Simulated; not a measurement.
# CdTiO3, PBE +U with spin-orbit coupling: a self-consistent calculation at fixed positions

Program: an electronic-structure code (development build), plane waves with its own PAW datasets. The cell is strained, with displaced atoms. It was generated, and needn't be a real material.

## Input

Lengths are in Å, energies in eV and positions fractional. Keys for the starting density, mixing and convergence are left out.

```yaml
crystal:
  lattice:
    - [3.772051, -0.002271, 0.000443]
    - [-0.002271, 3.79294, -0.003503]
    - [0.000443, -0.003503, 3.791932]
  atoms:
    - { symbol: Cd, position: [0.994039, 0.001887, 0.965429] }
    - { symbol: Ti, position: [0.499275, 0.489835, 0.528699], spin: 1, spin_axis: [0.00012, -0.00092, 1.0] }
    - { symbol: O, position: [0.018131, 0.998956, 0.47188] }
    - { symbol: O, position: [0.510995, 0.992906, 0.973833] }
    - { symbol: O, position: [0.968669, 0.495608, 0.997129] }
kpoints:
  mp_grid: { grid: [5, 5, 5], shift: [0.0, 0.5, 0.5] }
magnetization:
  noncollinear: true
  spin_orbit: true
scf:
  occupations: { method: fermi_dirac }
hamiltonian:
  pseudopotentials: { kind: paw_fr }
  xc: pbe
  hubbard:
    projectors: all-electron-ortho-atomic
    sites: [{ species: Ti, l: d, u_eff: 3.69 }]
basis:
  ecutwfc: 420
```

## Result

- Free energy: -12449.9685 eV per cell, -2489.9937 eV per atom (its zero depends on the PAW datasets)
- Energy extrapolated to zero smearing: -12449.9322 eV per cell
- Valence electrons: 50
- k-points at the start of the run: 125
- Spin: spinor wavefunctions
- Total spin moment of the cell: about (0.0, 0.0, 1.6) μB

Electrons near each atom are the smooth valence density's integral over a sphere (radii in Å: Cd 1.40, Ti 1.40, O 0.95). The spheres may overlap, only waves up to 11 Å⁻¹ are summed, and the values aren't ionic charges. The spin moments are the program's own, under a smooth weight round each atom that overlaps its neighbours', so an atom can show some of a neighbour's spin and they needn't add up to the total.

| Atom | Electrons | Spin moment (x, y, z), μB |
|---|---|---|
| Cd 1 | 20.68 | 0.00, 0.00, -0.01 |
| Ti 2 | 10.29 | 0.00, 0.00, 1.39 |
| O 3 | 5.78 | 0.00, 0.00, 0.01 |
| O 4 | 5.81 | 0.00, 0.00, -0.01 |
| O 5 | 5.77 | 0.00, 0.00, -0.01 |

Eigenvalues of the Hubbard occupation matrices (spin and orbital together):

- Ti 2 3d: 0.04 0.05 0.06 0.07 0.07 0.08 0.08 0.09 0.79 0.98

Long-wave Fourier components of the smooth valence density, as the integral over the cell of the density times exp(-iG·r), in electrons:

| h k l | d, Å | Re | Im |
|---|---|---|---|
| 0 1 0 | 3.793 | 11.9 | -0.60 |
| 0 0 1 | 3.792 | 11.7 | 4.84 |
| 1 0 0 | 3.772 | 11.7 | 1.29 |
| 0 1 -1 | 2.684 | 14.3 | -1.01 |
| 0 1 1 | 2.679 | 14.4 | 1.65 |
| 1 -1 0 | 2.676 | 14.7 | -0.54 |
| 1 0 1 | 2.675 | 14.1 | 2.14 |
| 1 0 -1 | 2.674 | 14.6 | 1.92 |
| 1 1 0 | 2.673 | 14.8 | -0.52 |
| 1 -1 1 | 2.188 | -5.51 | 2.99 |
| 1 1 -1 | 2.186 | -5.12 | -2.40 |
| 1 -1 -1 | 2.185 | -5.15 | -0.96 |
| 1 1 1 | 2.184 | -5.48 | 1.54 |
| 0 2 0 | 1.897 | 21.7 | 0.84 |

This state isn't known to be the ground state.
